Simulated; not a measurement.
# Pr2As2Ga6, a composed functional +U: a self-consistent calculation at fixed positions

Program: an electronic-structure code (development build), plane waves with its own PAW datasets. The cell is a known structure type with other elements put in, at an estimated volume. It was generated, and needn't be a real material.

## Input

Lengths are in Å, energies in eV and positions fractional. Keys for the starting density, mixing and convergence are left out.

```yaml
crystal:
  lattice:
    - [3.21825402, 5.57417733, 0.0]
    - [-3.21825402, 5.57417733, 0.0]
    - [0.0, 0.0, 5.97779052]
  atoms:
    - { symbol: Pr, position: [0.3333, 0.3334, 0.75] }
    - { symbol: Pr, position: [0.6666, 0.6667, 0.25] }
    - { symbol: As, position: [0.0, 0.0, 0.0] }
    - { symbol: As, position: [0.0, 0.0, 0.5] }
    - { symbol: Ga, position: [0.19335, 0.19335, 0.25] }
    - { symbol: Ga, position: [0.80665, 0.3867, 0.75] }
    - { symbol: Ga, position: [0.6133, 0.19335, 0.25] }
    - { symbol: Ga, position: [0.80665, 0.80665, 0.75] }
    - { symbol: Ga, position: [0.19335, 0.6133, 0.25] }
    - { symbol: Ga, position: [0.3867, 0.80665, 0.75] }
kpoints:
  mp_grid: { grid: [3, 3, 3], shift: [0.0, 0.0, 0.5] }
magnetization:
  spin_polarized: false
scf:
  occupations: { method: fermi_dirac }
hamiltonian:
  pseudopotentials: { kind: paw }
  xc: { exchange: { rpw86: 0.86, b88: 0.14 }, correlation: lda }
  hubbard:
    projectors: all-electron-ortho-atomic
    sites: [{ species: Pr, l: f, u_eff: 4.16 }]
basis:
  ecutwfc: 420
```

## Result

- Free energy: -47023.1763 eV per cell, -4702.3176 eV per atom (its zero depends on the PAW datasets)
- Energy extrapolated to zero smearing: -47023.0564 eV per cell
- Valence electrons: 134
- k-points at the start of the run: 8
- Spin: not polarised

Electrons near each atom are the smooth valence density's integral over a sphere (radii in Å: Pr 1.40, As 1.40, Ga 1.40). The spheres may overlap, only waves up to 11 Å⁻¹ are summed, and the values aren't ionic charges.

| Atom | Electrons |
|---|---|
| Pr 1 | 10.40 |
| Pr 2 | 10.40 |
| As 3 | 14.19 |
| As 4 | 14.19 |
| Ga 5 | 12.15 |
| Ga 6 | 12.15 |
| Ga 7 | 12.15 |
| Ga 8 | 12.15 |
| Ga 9 | 12.15 |
| Ga 10 | 12.15 |

Eigenvalues of the Hubbard occupation matrices (for one spin):

- Pr 1 4f: 0.01 0.01 0.01 0.01 0.03 0.03 0.99
- Pr 2 4f: 0.01 0.01 0.01 0.01 0.03 0.03 0.99

Long-wave Fourier components of the smooth valence density, as its integral over the cell times exp(-iG·r), in electrons:

| h k l | d, Å | Re | Im |
|---|---|---|---|
| 0 1 0 | 5.574 | 15.0 | 0.00 |
| 1 0 0 | 5.574 | 15.0 | 0.00 |
| 1 1 0 | 5.574 | 15.0 | 0.00 |
| 1 0 1 | 4.077 | -12.1 | 0.00 |
| 1 0 -1 | 4.077 | 12.1 | 0.00 |
| 0 1 1 | 4.077 | -12.1 | 0.00 |
| 0 1 -1 | 4.077 | 12.1 | 0.00 |
| 1 1 1 | 4.077 | 12.1 | 0.00 |
| 1 1 -1 | 4.077 | -12.1 | 0.00 |
| 1 -1 0 | 3.218 | 19.0 | 0.01 |
| 2 1 0 | 3.218 | 19.0 | 0.00 |
| 1 2 0 | 3.218 | 19.0 | 0.00 |
| 0 0 2 | 2.989 | -45.6 | 0.00 |
| 0 2 0 | 2.787 | -9.47 | 0.00 |

This state isn't known to be the ground state.
